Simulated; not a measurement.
# Zn2SrSb2, a composed functional: a self-consistent calculation at fixed positions

Program: an electronic-structure code (development build), plane waves with its own PAW datasets. The cell is strained, with displaced atoms. It was generated, and needn't be a real material.

## Input

Lengths are in Å, energies in eV and positions fractional. Keys for the starting density, mixing and convergence are left out.

```yaml
crystal:
  lattice:
    - [2.20828, 3.894332, -0.049261]
    - [-2.248168, 3.917362, -0.022417]
    - [-0.04603, -0.070958, 7.610583]
  atoms:
    - { symbol: Zn, position: [0.359349, 0.302194, 0.630012] }
    - { symbol: Zn, position: [0.622745, 0.699607, 0.357374] }
    - { symbol: Sr, position: [0.024067, 0.997334, 0.024185] }
    - { symbol: Sb, position: [0.318691, 0.326143, 0.271018] }
    - { symbol: Sb, position: [0.656655, 0.711369, 0.729104] }
kpoints:
  mp_grid: { grid: [5, 5, 3], shift: [0.5, 0.5, 0.5] }
magnetization:
  spin_polarized: false
scf:
  occupations: { method: fermi_dirac }
  lower_state_search: "off"
hamiltonian:
  pseudopotentials: { kind: paw }
  xc: { exchange: r2scan, correlation: pbe }
basis:
  ecutwfc: 500
```

## Result

- Free energy: -23204.9332 eV per cell, -4640.9866 eV per atom (its zero depends on the PAW datasets)
- Energy extrapolated to zero smearing: -23204.9322 eV per cell
- Valence electrons: 64
- k-points at the start of the run: 38
- Spin: not polarised

Electrons near each atom are the smooth valence density's integral over a sphere (radii in Å: Zn 1.40, Sr 1.40, Sb 1.40). The spheres may overlap, only waves up to 11 Å⁻¹ are summed, and the values aren't ionic charges.

| Atom | Electrons |
|---|---|
| Zn 1 | 11.23 |
| Zn 2 | 11.21 |
| Sr 3 | 8.03 |
| Sb 4 | 13.36 |
| Sb 5 | 13.29 |

Long-wave Fourier components of the smooth valence density, as its integral over the cell times exp(-iG·r), in electrons:

| h k l | d, Å | Re | Im |
|---|---|---|---|
| 0 0 1 | 7.609 | -9.82 | -1.81 |
| 1 1 0 | 3.905 | -17.2 | -0.70 |
| 0 1 0 | 3.888 | -7.64 | 1.04 |
| 1 0 0 | 3.853 | -17.4 | -2.44 |
| 0 0 2 | 3.805 | -17.6 | -2.00 |
| 1 1 -1 | 3.501 | 9.64 | 0.82 |
| 1 0 -1 | 3.465 | 21.8 | 1.39 |
| 0 1 1 | 3.464 | 4.47 | 1.94 |
| 0 1 -1 | 3.460 | 15.4 | -0.97 |
| 1 1 1 | 3.448 | 15.6 | -2.73 |
| 1 0 1 | 3.410 | 7.09 | -1.09 |
| 1 1 -2 | 2.751 | 4.84 | 0.53 |
| 1 0 -2 | 2.734 | 21.3 | 0.69 |
| 0 1 2 | 2.721 | -0.86 | -3.34 |

This state isn't known to be the ground state.
